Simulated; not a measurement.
# Ba4Ta4Ge6, PBE: a self-consistent calculation at fixed positions

Program: an electronic-structure code (development build), plane waves with its own PAW datasets. The cell is a known structure type with other elements put in, at an estimated volume. It was generated, and needn't be a real material.

## Input

Lengths are in Å, energies in eV and positions fractional. Keys for the starting density, mixing and convergence are left out.

```yaml
crystal:
  lattice:
    - [0.0, 4.480308, 0.0]
    - [8.392566, -2.240154, 0.0]
    - [-0.944786, 2.240154, -9.974875]
  atoms:
    - { symbol: Ba, position: [0.26447, 0.86579, 0.33685] }
    - { symbol: Ba, position: [0.73553, 0.13421, 0.66315] }
    - { symbol: Ba, position: [0.39784, 0.74057, 0.94489] }
    - { symbol: Ba, position: [0.60216, 0.25943, 0.05511] }
    - { symbol: Ta, position: [0.04105, 0.77106, 0.68896] }
    - { symbol: Ta, position: [0.95895, 0.22894, 0.31104] }
    - { symbol: Ta, position: [0.40899, 0.47165, 0.65367] }
    - { symbol: Ta, position: [0.59101, 0.52835, 0.34633] }
    - { symbol: Ge, position: [0.08039, 0.03557, 0.87479] }
    - { symbol: Ge, position: [0.91961, 0.96443, 0.12521] }
    - { symbol: Ge, position: [0.15526, 0.5065, 0.19598] }
    - { symbol: Ge, position: [0.84474, 0.4935, 0.80402] }
    - { symbol: Ge, position: [0.38686, 0.23175, 0.45803] }
    - { symbol: Ge, position: [0.61314, 0.76825, 0.54197] }
kpoints:
  mp_grid: { grid: [4, 2, 2], shift: [0.5, 0.0, 0.0] }
magnetization:
  spin_polarized: false
scf:
  occupations: { method: gaussian, width: 0.0748 }
  lower_state_search: "off"
hamiltonian:
  pseudopotentials: { kind: paw }
  xc: pbe
basis:
  ecutwfc: 420
```

## Result

- Free energy: -89296.5107 eV per cell, -6378.3222 eV per atom (its zero depends on the PAW datasets)
- Energy extrapolated to zero smearing: -89296.4951 eV per cell
- Valence electrons: 176
- k-points at the start of the run: 8
- Spin: not polarised

Electrons near each atom are the smooth valence density's integral over a sphere (radii in Å: Ba 1.40, Ta 1.40, Ge 1.40). The spheres may overlap, only waves up to 11 Å⁻¹ are summed, and the values aren't ionic charges.

| Atom | Electrons |
|---|---|
| Ba 1 | 7.51 |
| Ba 2 | 7.51 |
| Ba 3 | 7.42 |
| Ba 4 | 7.42 |
| Ta 5 | 10.99 |
| Ta 6 | 10.99 |
| Ta 7 | 10.97 |
| Ta 8 | 10.97 |
| Ge 9 | 12.92 |
| Ge 10 | 12.92 |
| Ge 11 | 13.12 |
| Ge 12 | 13.12 |
| Ge 13 | 13.19 |
| Ge 14 | 13.19 |

Long-wave Fourier components of the smooth valence density, as its integral over the cell times exp(-iG·r), in electrons:

| h k l | d, Å | Re | Im |
|---|---|---|---|
| 0 0 1 | 9.975 | -13.4 | 0.00 |
| 0 1 0 | 8.355 | -7.36 | 0.00 |
| 0 1 -1 | 6.725 | 25.7 | 0.00 |
| 0 1 1 | 6.127 | -2.59 | 0.00 |
| 0 0 2 | 4.987 | -15.2 | 0.00 |
| 0 1 -2 | 4.472 | 9.10 | 0.00 |
| 1 0 0 | 4.251 | 7.88 | 0.00 |
| 1 -1 1 | 4.251 | 7.87 | 0.00 |
| 1 0 1 | 4.208 | 20.4 | 0.00 |
| 1 -1 0 | 4.208 | 20.3 | 0.00 |
| 0 2 0 | 4.178 | 8.44 | 0.00 |
| 0 1 2 | 4.115 | 32.4 | 0.00 |
| 0 2 -1 | 3.990 | 26.5 | 0.00 |
| 0 2 1 | 3.730 | 34.0 | 0.00 |

This state isn't known to be the ground state.
